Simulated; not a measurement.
# Se2Ta2O6, PBE with spin-orbit coupling: a self-consistent calculation at fixed positions

Program: an electronic-structure code (development build), plane waves with its own PAW datasets. The cell is a known structure type with other elements put in, then strained and with its atoms displaced. It was generated, and needn't be a real material.

## Input

Lengths are in Å, energies in eV and positions fractional. Keys for the starting density, mixing and convergence are left out.

```yaml
crystal:
  lattice:
    - [3.788954, -0.076404, -0.134396]
    - [-0.126089, 6.246681, 0.066572]
    - [-0.874163, 0.076339, 6.012497]
  atoms:
    - { symbol: Se, position: [0.534552, 0.238516, 0.300775] }
    - { symbol: Se, position: [0.460289, 0.724872, 0.670457] }
    - { symbol: Ta, position: [0.014347, 0.012956, 0.99368] }
    - { symbol: Ta, position: [0.028511, 0.489543, 0.999622] }
    - { symbol: O, position: [0.28877, 0.037911, 0.292493] }
    - { symbol: O, position: [0.745268, 0.538246, 0.703458] }
    - { symbol: O, position: [0.687298, 0.9703, 0.734774] }
    - { symbol: O, position: [0.313962, 0.441443, 0.303865] }
    - { symbol: O, position: [0.673982, 0.263685, 0.054341] }
    - { symbol: O, position: [0.228595, 0.760009, 0.920597] }
kpoints:
  mp_grid: { grid: [5, 3, 3], shift: [0.5, 0.5, 0.5] }
magnetization:
  noncollinear: true
  spin_orbit: true
scf:
  occupations: { method: fermi_dirac }
hamiltonian:
  pseudopotentials: { kind: paw_fr }
  xc: pbe
total_charge: 2
basis:
  ecutwfc: 420
```

## Result

- Free energy: -34262.9548 eV per cell, -3426.2955 eV per atom (its zero depends on the PAW datasets)
- Energy extrapolated to zero smearing: -34262.8909 eV per cell
- Valence electrons: 92
- k-points at the start of the run: 23
- Spin: spinor wavefunctions, with every site's spin moment under 0.01 μB

Electrons near each atom are the smooth valence density's integral over a sphere (radii in Å: Se 1.40, Ta 1.40, O 0.95). The spheres may overlap, only waves up to 11 Å⁻¹ are summed, and the values aren't ionic charges.

| Atom | Electrons |
|---|---|
| Se 1 | 18.30 |
| Se 2 | 16.39 |
| Ta 3 | 11.82 |
| Ta 4 | 11.69 |
| O 5 | 6.05 |
| O 6 | 5.89 |
| O 7 | 5.83 |
| O 8 | 6.00 |
| O 9 | 5.93 |
| O 10 | 5.90 |

Long-wave Fourier components of the smooth valence density, as its integral over the cell times exp(-iG·r), in electrons:

| h k l | d, Å | Re | Im |
|---|---|---|---|
| 0 1 0 | 6.242 | -1.05 | -2.73 |
| 0 0 1 | 5.977 | 14.4 | 0.48 |
| 0 1 1 | 4.359 | -30.5 | -5.16 |
| 0 1 -1 | 4.277 | 33.8 | -1.09 |
| 1 0 0 | 3.728 | -14.0 | -2.87 |
| 1 0 -1 | 3.452 | 32.2 | -3.90 |
| 1 -1 0 | 3.254 | -9.03 | -2.46 |
| 1 1 0 | 3.150 | 9.27 | 2.31 |
| 0 2 0 | 3.121 | -1.40 | -3.29 |
| 1 -1 -1 | 3.080 | 14.2 | -1.24 |
| 0 0 2 | 2.988 | -10.5 | 0.78 |
| 1 1 -1 | 2.965 | -13.7 | 1.59 |
| 1 0 1 | 2.937 | 12.2 | 2.33 |
| 0 2 1 | 2.788 | 10.9 | 4.62 |

A later search on this cell and these settings reached a state 2.2 meV per atom lower, so the state above isn't the ground state.
